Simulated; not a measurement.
# S2TlNiCo, a composed functional: a self-consistent calculation at fixed positions

Program: an electronic-structure code (development build), plane waves with its own PAW datasets. The cell is a crystal's, with a point defect. It was generated, and needn't be a real material.

## Input

Lengths are in Å, energies in eV and positions fractional. Keys for the starting density, mixing and convergence are left out.

```yaml
crystal:
  lattice:
    - [0.01871, 3.841685, 0.017771]
    - [3.705808, 0.01871, 0.065413]
    - [1.748988, 1.899425, -6.427799]
  atoms:
    - { symbol: S, position: [0.337281, 0.333116, 0.298523] }
    - { symbol: S, position: [0.655327, 0.679283, 0.698515] }
    - { symbol: Tl, position: [0.038383, 0.015142, 0.980809] }
    - { symbol: Ni, position: [0.751253, 0.258127, 0.502936], spin: 2.0 }
    - { symbol: Co, position: [0.2428, 0.728277, 0.508177], spin: -3.0 }
kpoints:
  mp_grid: { grid: [5, 5, 3], shift: [0, 0, 0] }
magnetization:
  spin_polarized: true
scf:
  occupations: { method: fermi_dirac }
hamiltonian:
  pseudopotentials: { kind: paw }
  xc:
    exchange: pbe
    correlation: pbe
    exx: { coeff: 0.156, omega: 0.284 }
basis:
  ecutwfc: 420
```

## Result

- Free energy: -24215.9989 eV per cell, -4843.1998 eV per atom (its zero depends on the PAW datasets)
- Energy extrapolated to zero smearing: -24215.9804 eV per cell
- Valence electrons: 60
- k-points at the start of the run: 38
- Spin: collinear
- Total spin moment of the cell: about -3.8 μB

Electrons near each atom are the smooth valence density's integral over a sphere (radii in Å: S 1.32, Tl 1.40, Ni 1.38, Co 1.39). The spheres may overlap, only waves up to 11 Å⁻¹ are summed, and the values aren't ionic charges. The spin moments are the program's own, from other spheres that don't overlap.

| Atom | Electrons | Spin moment, μB |
|---|---|---|
| S 1 | 5.49 | -0.20 |
| S 2 | 5.58 | -0.18 |
| Tl 3 | 11.15 | -0.02 |
| Ni 4 | 17.95 | -1.03 |
| Co 5 | 16.83 | -2.17 |

Long-wave Fourier components of the smooth valence density, as its integral over the cell times exp(-iG·r), in electrons:

| h k l | d, Å | Re | Im |
|---|---|---|---|
| 0 0 1 | 6.466 | -24.6 | 2.40 |
| 1 0 0 | 3.692 | 5.01 | -0.98 |
| 1 0 1 | 3.673 | 3.49 | -2.20 |
| 0 1 0 | 3.594 | 2.33 | -1.85 |
| 0 1 1 | 3.528 | 5.55 | 1.43 |
| 0 0 2 | 3.233 | 29.4 | -0.18 |
| 1 0 -1 | 2.881 | 9.86 | -3.38 |
| 0 1 -1 | 2.859 | 13.9 | -0.34 |
| 1 0 2 | 2.855 | 10.9 | 1.25 |
| 0 1 2 | 2.762 | 8.63 | -0.17 |
| 1 1 1 | 2.679 | -14.4 | -1.91 |
| 1 -1 0 | 2.654 | -14.3 | -0.03 |
| 1 1 0 | 2.503 | 27.0 | -0.46 |
| 1 -1 1 | 2.471 | 27.5 | -1.57 |

This state isn't known to be the ground state.
